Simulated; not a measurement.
# As2Pt2La2, r2SCAN: a self-consistent calculation at fixed positions

Program: an electronic-structure code (development build), plane waves with its own PAW datasets. The cell is a known structure type with other elements put in, at an estimated volume, with no exact symmetry. It was generated, and needn't be a real material.

## Input

Lengths are in Å, energies in eV and positions fractional. Keys for the starting density, mixing and convergence are left out.

```yaml
crystal:
  lattice:
    - [0.01172505, 4.27149979, -0.08945741]
    - [4.27508048, 0.01172505, -0.11757749]
    - [2.35331325, 2.3013189, -7.42546325]
  atoms:
    - { symbol: As, position: [0.011969, 0.990736, 0.005098] }
    - { symbol: As, position: [0.793106, 0.248561, 0.504434] }
    - { symbol: Pt, position: [0.150108, 0.183939, 0.674997] }
    - { symbol: Pt, position: [0.94274, 0.43248, 0.153954] }
    - { symbol: La, position: [0.575862, 0.570078, 0.833152] }
    - { symbol: La, position: [0.300603, 0.840088, 0.344843] }
kpoints:
  mp_grid: { grid: [5, 5, 3], shift: [0.5, 0.5, 0.0] }
magnetization:
  spin_polarized: false
scf:
  occupations: { method: fermi_dirac, width: 0.1116 }
  lower_state_search: "off"
hamiltonian:
  pseudopotentials: { kind: paw }
  xc: r2scan
basis:
  ecutwfc: 500
```

## Result

- Free energy: -47340.1536 eV per cell, -7890.0256 eV per atom (its zero depends on the PAW datasets)
- Energy extrapolated to zero smearing: -47340.1055 eV per cell
- Valence electrons: 88
- k-points at the start of the run: 38
- Spin: not polarised

Electrons near each atom are the smooth valence density's integral over a sphere (radii in Å: As 1.40, Pt 1.40, La 1.40). The spheres may overlap, only waves up to 11 Å⁻¹ are summed, and the values aren't ionic charges.

| Atom | Electrons |
|---|---|
| As 1 | 14.60 |
| As 2 | 14.49 |
| Pt 3 | 17.29 |
| Pt 4 | 17.28 |
| La 5 | 8.20 |
| La 6 | 8.19 |

Long-wave Fourier components of the smooth valence density, as the integral over the cell of the density times exp(-iG·r), in electrons:

| h k l | d, Å | Re | Im |
|---|---|---|---|
| 0 0 1 | 7.309 | 1.31 | 1.41 |
| 0 1 1 | 4.162 | 6.54 | 20.9 |
| 1 0 1 | 4.145 | 16.9 | -6.86 |
| 1 0 0 | 4.051 | 28.5 | 1.40 |
| 0 1 0 | 4.038 | 2.84 | -21.5 |
| 0 0 2 | 3.654 | 5.96 | -14.1 |
| 0 1 2 | 3.304 | -6.25 | -0.15 |
| 1 0 2 | 3.281 | 6.92 | -7.43 |
| 1 0 -1 | 3.145 | 3.30 | 4.18 |
| 0 1 -1 | 3.126 | -8.03 | 4.88 |
| 1 1 1 | 3.024 | 0.53 | 3.94 |
| 1 -1 0 | 3.013 | 0.18 | 3.39 |
| 1 1 2 | 2.866 | 13.7 | 21.8 |
| 1 -1 -1 | 2.795 | 14.2 | -26.6 |

This state isn't known to be the ground state.
